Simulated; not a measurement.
# Ni4Sm2P4, PBE: a self-consistent calculation at fixed positions

Program: an electronic-structure code (development build), plane waves with its own PAW datasets. The cell is a slab in vacuum. It was generated, and needn't be a real material.

## Input

Lengths are in Å, energies in eV and positions fractional. Keys for the starting density, mixing and convergence are left out.

```yaml
crystal:
  lattice:
    - [5.344403, 0.0, 0.0]
    - [1.275812, 3.646134, 0.0]
    - [0.0, 0.0, 15.966511]
  atoms:
    - { symbol: Ni, position: [0.544584, 0.66972, 0.020725] }
    - { symbol: Ni, position: [0.850696, 0.56262, 0.254234] }
    - { symbol: Ni, position: [0.681423, 0.184433, 0.12871] }
    - { symbol: Ni, position: [0.000592, 0.981095, 0.357498] }
    - { symbol: Sm, position: [0.209149, 0.952994, 0.204547] }
    - { symbol: Sm, position: [0.513004, 0.680218, 0.411738] }
    - { symbol: P, position: [0.308897, 0.377142, 0.063797] }
    - { symbol: P, position: [0.588326, 0.226127, 0.278] }
    - { symbol: P, position: [0.907305, 0.526967, 0.103783] }
    - { symbol: P, position: [0.230995, 0.406778, 0.336504] }
kpoints:
  mp_grid: { grid: [4, 5, 1], shift: [0.5, 0.0, 0.0] }
magnetization:
  spin_polarized: false
scf:
  occupations: { method: fermi_dirac }
  lower_state_search: "off"
hamiltonian:
  pseudopotentials: { kind: paw }
  xc: pbe
basis:
  ecutwfc: 420
```

## Result

- Free energy: -42865.5115 eV per cell, -4286.5511 eV per atom (its zero depends on the PAW datasets)
- Energy extrapolated to zero smearing: -42864.7388 eV per cell
- Valence electrons: 124
- k-points at the start of the run: 10
- Spin: not polarised

Electrons near each atom are the smooth valence density's integral over a sphere (radii in Å: Ni 1.38, Sm 1.40, P 1.39). The spheres may overlap, only waves up to 11 Å⁻¹ are summed, and the values aren't ionic charges.

| Atom | Electrons |
|---|---|
| Ni 1 | 17.71 |
| Ni 2 | 18.06 |
| Ni 3 | 18.15 |
| Ni 4 | 17.96 |
| Sm 5 | 13.96 |
| Sm 6 | 13.95 |
| P 7 | 5.12 |
| P 8 | 5.21 |
| P 9 | 5.14 |
| P 10 | 5.45 |

Long-wave Fourier components of the smooth valence density, as the integral over the cell of the density times exp(-iG·r), in electrons:

| h k l | d, Å | Re | Im |
|---|---|---|---|
| 0 0 1 | 15.966 | 14.5 | -83.8 |
| 0 0 2 | 7.983 | -12.8 | -0.62 |
| 0 0 3 | 5.322 | 15.9 | -16.2 |
| 1 0 0 | 5.045 | -6.43 | 17.9 |
| 1 0 1 | 4.810 | -5.76 | -0.45 |
| 1 0 -1 | 4.810 | -29.5 | 20.3 |
| 1 0 2 | 4.264 | -22.2 | 11.0 |
| 1 0 -2 | 4.264 | -41.3 | -12.9 |
| 0 0 4 | 3.992 | -4.88 | -3.94 |
| 1 0 3 | 3.661 | 4.12 | 19.7 |
| 1 0 -3 | 3.661 | -3.17 | -21.9 |
| 0 1 0 | 3.646 | -0.67 | 13.7 |
| 1 1 0 | 3.567 | 20.2 | -21.8 |
| 0 1 1 | 3.555 | -5.22 | -9.50 |

This state isn't known to be the ground state. Spin polarisation was switched off, and a magnetic state may lie much lower.
